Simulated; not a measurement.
# SnLiPd2, a composed functional: a self-consistent calculation at fixed positions

Program: an electronic-structure code (development build), plane waves with its own PAW datasets. The cell matches entry 1538716 of the Crystallography Open Database, at 1.046 times its volume per atom.

## Input

Lengths are in Å, energies in eV and positions fractional. Keys for the starting density, mixing and convergence are left out.

```yaml
crystal:
  lattice:
    - [0.0, 3.179737, 3.179737]
    - [3.179737, 0.0, 3.179737]
    - [3.179737, 3.179737, 0.0]
  atoms:
    - { symbol: Sn, position: [0.0, 0.0, 0.0] }
    - { symbol: Li, position: [0.5, 0.5, 0.5] }
    - { symbol: Pd, position: [0.25, 0.25, 0.25] }
    - { symbol: Pd, position: [0.75, 0.75, 0.75] }
kpoints:
  mp_grid: { grid: [5, 5, 5], shift: [0.0, 0.0, 0.0] }
magnetization:
  spin_polarized: false
scf:
  occupations: { method: fermi_dirac }
  lower_state_search: "off"
hamiltonian:
  pseudopotentials: { kind: paw }
  xc: { exchange: r2scan, correlation: pbe }
basis:
  ecutwfc: 500
```

## Result

- Free energy: -20216.6060 eV per cell, -5054.1515 eV per atom (its zero depends on the PAW datasets)
- Energy extrapolated to zero smearing: -20216.5785 eV per cell
- Valence electrons: 53
- k-points at the start of the run: 10
- Spin: not polarised

Electrons near each atom are the smooth valence density's integral over a sphere (radii in Å: Sn 1.40, Li 1.40, Pd 1.40). The spheres may overlap, only waves up to 11 Å⁻¹ are summed, and the values aren't ionic charges.

| Atom | Electrons |
|---|---|
| Sn 1 | 12.36 |
| Li 2 | 2.88 |
| Pd 3 | 17.33 |
| Pd 4 | 17.33 |

Long-wave Fourier components of the smooth valence density, as its integral over the cell times exp(-iG·r), in electrons:

| h k l | d, Å | Re | Im |
|---|---|---|---|
| 0 1 0 | 3.672 | 7.39 | 0.00 |
| 1 0 0 | 3.672 | 7.39 | 0.00 |
| 1 1 1 | 3.672 | 7.39 | 0.00 |
| 0 0 1 | 3.672 | 7.39 | 0.00 |
| 0 1 1 | 3.180 | -14.0 | 0.00 |
| 1 0 1 | 3.180 | -14.0 | 0.00 |
| 1 1 0 | 3.180 | -14.0 | 0.00 |
| 0 1 -1 | 2.248 | 25.0 | 0.00 |
| 1 0 -1 | 2.248 | 25.0 | 0.00 |
| 1 1 2 | 2.248 | 25.0 | 0.00 |
| 1 2 1 | 2.248 | 25.0 | 0.00 |
| 1 -1 0 | 2.248 | 25.0 | 0.00 |
| 2 1 1 | 2.248 | 25.0 | 0.00 |
| 0 1 2 | 1.917 | 3.46 | 0.00 |

This state isn't known to be the ground state.
